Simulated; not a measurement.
# Al4Si2Na4Ge2, PBEsol: a self-consistent calculation at fixed positions

Program: an electronic-structure code (development build), plane waves with its own PAW datasets. The cell is a stack of two films. It was generated, and needn't be a real material.

## Input

Lengths are in Å, energies in eV and positions fractional. Keys for the starting density, mixing and convergence are left out.

```yaml
crystal:
  lattice:
    - [4.034148, -0.025275, -0.09606]
    - [-0.045093, 7.295657, 0.023794]
    - [-0.205042, 0.028468, 8.811633]
  atoms:
    - { symbol: Al, position: [0.167215, 0.133443, 0.350914] }
    - { symbol: Al, position: [0.651794, 0.122055, 0.115112] }
    - { symbol: Si, position: [0.176223, 0.349554, 0.115014] }
    - { symbol: Si, position: [0.670425, 0.911087, 0.34993] }
    - { symbol: Na, position: [0.175495, 0.761219, 0.120518] }
    - { symbol: Na, position: [0.656411, 0.508671, 0.350279] }
    - { symbol: Na, position: [0.334953, 0.526797, 0.621535] }
    - { symbol: Na, position: [0.826912, 0.291326, 0.855404] }
    - { symbol: Ge, position: [0.321864, 0.138113, 0.615796] }
    - { symbol: Ge, position: [0.820976, 0.690169, 0.856431] }
    - { symbol: Al, position: [0.314345, 0.903531, 0.854455] }
    - { symbol: Al, position: [0.821121, 0.904522, 0.613443] }
kpoints:
  mp_grid: { grid: [5, 3, 2], shift: [0.0, 0.5, 0.0] }
magnetization:
  spin_polarized: false
scf:
  occupations: { method: gaussian, width: 0.0584 }
  lower_state_search: "off"
hamiltonian:
  pseudopotentials: { kind: paw }
  xc: pbesol
basis:
  ecutwfc: 420
```

## Result

- Free energy: -17749.7718 eV per cell, -1479.1477 eV per atom (its zero depends on the PAW datasets)
- Energy extrapolated to zero smearing: -17749.7670 eV per cell
- Valence electrons: 84
- k-points at the start of the run: 16
- Spin: not polarised

Electrons near each atom are the smooth valence density's integral over a sphere (radii in Å: Al 1.40, Si 1.40, Na 1.40, Ge 1.40). The spheres may overlap, only waves up to 11 Å⁻¹ are summed, and the values aren't ionic charges.

| Atom | Electrons |
|---|---|
| Al 1 | 2.18 |
| Al 2 | 2.03 |
| Si 3 | 3.16 |
| Si 4 | 3.35 |
| Na 5 | 8.41 |
| Na 6 | 8.28 |
| Na 7 | 8.30 |
| Na 8 | 8.41 |
| Ge 9 | 13.04 |
| Ge 10 | 12.95 |
| Al 11 | 2.06 |
| Al 12 | 2.16 |

Long-wave Fourier components of the smooth valence density, as its integral over the cell times exp(-iG·r), in electrons:

| h k l | d, Å | Re | Im |
|---|---|---|---|
| 0 0 1 | 8.804 | -0.74 | 14.0 |
| 0 1 0 | 7.295 | -6.62 | 2.65 |
| 0 1 1 | 5.634 | 2.37 | 11.4 |
| 0 1 -1 | 5.601 | -6.43 | 10.9 |
| 0 0 2 | 4.402 | -5.66 | -1.00 |
| 1 0 0 | 4.031 | -1.22 | -0.35 |
| 0 1 2 | 3.779 | -2.39 | -12.2 |
| 0 1 -2 | 3.759 | 9.15 | 8.80 |
| 1 0 -1 | 3.732 | 17.0 | 9.56 |
| 0 2 0 | 3.648 | -8.38 | -13.4 |
| 1 0 1 | 3.601 | 14.1 | 12.9 |
| 1 -1 0 | 3.546 | 6.19 | -15.5 |
| 1 1 0 | 3.510 | -4.05 | -3.52 |
| 0 2 1 | 3.377 | -10.4 | 0.27 |

This state isn't known to be the ground state.
